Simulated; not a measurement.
# Os2Si2Sm, PBE +U: a self-consistent calculation at fixed positions

Program: an electronic-structure code (development build), plane waves with its own PAW datasets. The cell matches entry 1538223 of the Crystallography Open Database, at 0.996 times its volume per atom.

## Input

Lengths are in Å, energies in eV and positions fractional. Keys for the starting density, mixing and convergence are left out.

```yaml
crystal:
  lattice:
    - [0.0, 4.143204, 0.0]
    - [4.143204, 0.0, 0.0]
    - [2.071602, 2.071602, -4.899246]
  atoms:
    - { symbol: Os, position: [0.75, 0.25, 0.5], spin: 2.0 }
    - { symbol: Os, position: [0.25, 0.75, 0.5], spin: 2.0 }
    - { symbol: Si, position: [0.375, 0.375, 0.25] }
    - { symbol: Si, position: [0.625, 0.625, 0.75] }
    - { symbol: Sm, position: [0.0, 0.0, 0.0], spin: 5.0 }
kpoints:
  mp_grid: { grid: [5, 5, 4], shift: [0.5, 0.5, 0.5] }
magnetization:
  spin_polarized: true
  magnetic_field: -319.85
scf:
  occupations: { method: cold, width: 0.1346 }
hamiltonian:
  pseudopotentials: { kind: paw }
  xc: pbe
  hubbard:
    projectors: all-electron-ortho-atomic
    sites:
      - { species: Os, l: d, u: 2.61, j: 0.47 }
      - { species: Sm, l: f, u: 6.64, j: 0.43 }
basis:
  ecutwfc: 420
```

## Result

- Free energy: -32283.1499 eV per cell, -6456.6300 eV per atom (its zero depends on the PAW datasets)
- Energy extrapolated to zero smearing: -32283.1512 eV per cell
- Valence electrons: 56
- k-points at the start of the run: 50 (the crystal's symmetry wasn't imposed)
- Spin: collinear
- Total spin moment of the cell: about -5.3 μB

Electrons near each atom are the smooth valence density's integral over a sphere (radii in Å: Os 1.40, Si 1.40, Sm 1.40). The spheres may overlap, only waves up to 11 Å⁻¹ are summed, and the values aren't ionic charges. The spin moments are the program's own, from other spheres that don't overlap.

| Atom | Electrons | Spin moment, μB |
|---|---|---|
| Os 1 | 15.17 | -0.06 |
| Os 2 | 15.17 | -0.06 |
| Si 3 | 4.08 | 0.01 |
| Si 4 | 4.08 | 0.01 |
| Sm 5 | 13.61 | -5.08 |

Long-wave Fourier components of the smooth valence density, as its integral over the cell times exp(-iG·r), in electrons:

| h k l | d, Å | Re | Im |
|---|---|---|---|
| 0 0 1 | 4.899 | -13.6 | 0.00 |
| 0 1 0 | 3.816 | 7.92 | 0.00 |
| 0 1 1 | 3.816 | 7.91 | 0.00 |
| 1 0 0 | 3.816 | 7.92 | 0.00 |
| 1 0 1 | 3.816 | 7.91 | 0.00 |
| 1 1 1 | 2.930 | -7.44 | 0.00 |
| 1 -1 0 | 2.930 | -7.45 | 0.00 |
| 0 1 2 | 2.565 | 8.09 | 0.00 |
| 0 1 -1 | 2.565 | 8.10 | 0.00 |
| 1 0 2 | 2.565 | 8.09 | 0.00 |
| 1 0 -1 | 2.565 | 8.10 | 0.00 |
| 1 1 0 | 2.514 | 21.7 | 0.00 |
| 1 1 2 | 2.514 | 21.8 | 0.00 |
| 1 -1 1 | 2.514 | 21.8 | 0.00 |

This state isn't known to be the ground state. An open f shell has many self-consistent states, and a run often ends in a higher one.
